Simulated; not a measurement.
# BaMn2O3, HSE06: a self-consistent calculation at fixed positions

Program: an electronic-structure code (development build), plane waves with its own PAW datasets. The cell matches entry 2002227 of the Crystallography Open Database, at 1.037 times its volume per atom.

## Input

Lengths are in Å, energies in eV and positions fractional. Keys for the starting density, mixing and convergence are left out.

```yaml
crystal:
  lattice:
    - [-5.55035795, 2.21923221, 1.797654]
    - [5.55035795, -2.21923221, 1.797654]
    - [5.55035795, 2.21923221, -1.797654]
  atoms:
    - { symbol: Ba, position: [0.5, 0.5, 0.0] }
    - { symbol: Mn, position: [0.5, 0.1883, 0.6883], spin: 4.5 }
    - { symbol: Mn, position: [0.5, 0.8117, 0.3117], spin: -4.5 }
    - { symbol: O, position: [0.0, 0.203, 0.203] }
    - { symbol: O, position: [0.0, 0.797, 0.797] }
    - { symbol: O, position: [0.5, 0.0, 0.5] }
kpoints:
  mp_grid: { grid: [6, 5, 5], shift: [0, 0, 0] }
magnetization:
  spin_polarized: true
scf:
  occupations: { method: gaussian, width: 0.131 }
hamiltonian:
  pseudopotentials: { kind: paw }
  xc: hse06
basis:
  ecutwfc: 420
```

## Result

- Free energy: -15457.3052 eV per cell, -2576.2175 eV per atom (its zero depends on the PAW datasets)
- Energy extrapolated to zero smearing: -15457.3052 eV per cell
- Valence electrons: 58
- k-points at the start of the run: 76
- Spin: collinear
- Total spin moment of the cell: about 0.0 μB

Electrons near each atom are the smooth valence density's integral over a sphere (radii in Å: Ba 1.40, Mn 1.40, O 0.95). The spheres may overlap, only waves up to 11 Å⁻¹ are summed, and the values aren't ionic charges. The spin moments are the program's own, from other spheres that don't overlap.

| Atom | Electrons | Spin moment, μB |
|---|---|---|
| Ba 1 | 7.37 | 0.00 |
| Mn 2 | 14.17 | 4.11 |
| Mn 3 | 14.17 | -4.11 |
| O 4 | 5.69 | -0.02 |
| O 5 | 5.69 | 0.02 |
| O 6 | 5.67 | 0.00 |

Long-wave Fourier components of the smooth valence density, as its integral over the cell times exp(-iG·r), in electrons:

| h k l | d, Å | Re | Im |
|---|---|---|---|
| 1 -1 -1 | 5.550 | -15.5 | 0.00 |
| 0 0 1 | 4.121 | -5.90 | 0.00 |
| 1 -1 0 | 4.121 | -5.90 | 0.00 |
| 0 1 0 | 3.420 | 12.0 | 0.00 |
| 1 0 -1 | 3.420 | 12.0 | 0.00 |
| 1 -1 -2 | 2.842 | 10.2 | 0.00 |
| 2 -2 -1 | 2.842 | 10.2 | 0.00 |
| 0 1 -1 | 2.794 | -18.5 | 0.00 |
| 1 0 0 | 2.794 | -18.5 | 0.00 |
| 2 -2 -2 | 2.775 | 11.0 | 0.00 |
| 1 -2 -1 | 2.579 | -22.0 | 0.00 |
| 2 -1 -2 | 2.579 | -22.0 | 0.00 |
| 0 1 1 | 2.495 | 0.37 | 0.00 |
| 1 0 -2 | 2.495 | 0.37 | 0.00 |

This state isn't known to be the ground state.
